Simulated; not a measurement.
# Ni2F4, PBE: a self-consistent calculation at fixed positions

Program: an electronic-structure code (development build), plane waves with its own PAW datasets. The cell is strained, with displaced atoms. It was generated, and needn't be a real material.

## Input

Lengths are in Å, energies in eV and positions fractional. Keys for the starting density, mixing and convergence are left out.

```yaml
crystal:
  lattice:
    - [4.690636, 0.003992, 0.183438]
    - [0.003992, 4.729254, -0.209323]
    - [0.121629, -0.138792, 3.064832]
  atoms:
    - { symbol: Ni, position: [0.002135, 0.007466, 0.015516] }
    - { symbol: Ni, position: [0.494495, 0.509746, 0.527081] }
    - { symbol: F, position: [0.291505, 0.306366, 0.010021] }
    - { symbol: F, position: [0.189651, 0.802445, 0.519742] }
    - { symbol: F, position: [0.720533, 0.695319, 0.985249] }
    - { symbol: F, position: [0.77547, 0.208859, 0.496252] }
kpoints:
  mp_grid: { grid: [4, 4, 6], shift: [0.0, 0.0, 0.0] }
magnetization:
  spin_polarized: false
scf:
  occupations: { method: fermi_dirac }
  lower_state_search: "off"
hamiltonian:
  pseudopotentials: { kind: paw }
  xc: pbe
basis:
  ecutwfc: 420
```

## Result

- Free energy: -14910.4331 eV per cell, -2485.0722 eV per atom (its zero depends on the PAW datasets)
- Energy extrapolated to zero smearing: -14910.3285 eV per cell
- Valence electrons: 64
- k-points at the start of the run: 52
- Spin: not polarised

Electrons near each atom are the smooth valence density's integral over a sphere (radii in Å: Ni 1.38, F 0.96). The spheres may overlap, only waves up to 11 Å⁻¹ are summed, and the values aren't ionic charges.

| Atom | Electrons |
|---|---|
| Ni 1 | 17.79 |
| Ni 2 | 17.66 |
| F 3 | 6.70 |
| F 4 | 6.70 |
| F 5 | 6.69 |
| F 6 | 6.70 |

Long-wave Fourier components of the smooth valence density, as its integral over the cell times exp(-iG·r), in electrons:

| h k l | d, Å | Re | Im |
|---|---|---|---|
| 0 1 0 | 4.715 | -0.65 | 0.11 |
| 1 0 0 | 4.680 | 0.57 | -0.25 |
| 1 1 0 | 3.333 | 29.8 | 0.04 |
| 1 -1 0 | 3.310 | 29.7 | 0.05 |
| 0 0 1 | 3.049 | 0.14 | 1.69 |
| 0 1 -1 | 2.671 | 20.4 | 2.05 |
| 1 0 1 | 2.652 | 20.2 | -3.16 |
| 1 0 -1 | 2.467 | 19.5 | 3.05 |
| 0 1 1 | 2.462 | 16.5 | -4.29 |
| 1 -1 1 | 2.388 | 17.6 | 0.76 |
| 0 2 0 | 2.357 | 8.81 | -1.94 |
| 2 0 0 | 2.340 | 7.59 | -0.59 |
| 1 1 -1 | 2.258 | -16.6 | -1.87 |
| 1 1 1 | 2.242 | -15.8 | 0.43 |

This state isn't known to be the ground state.
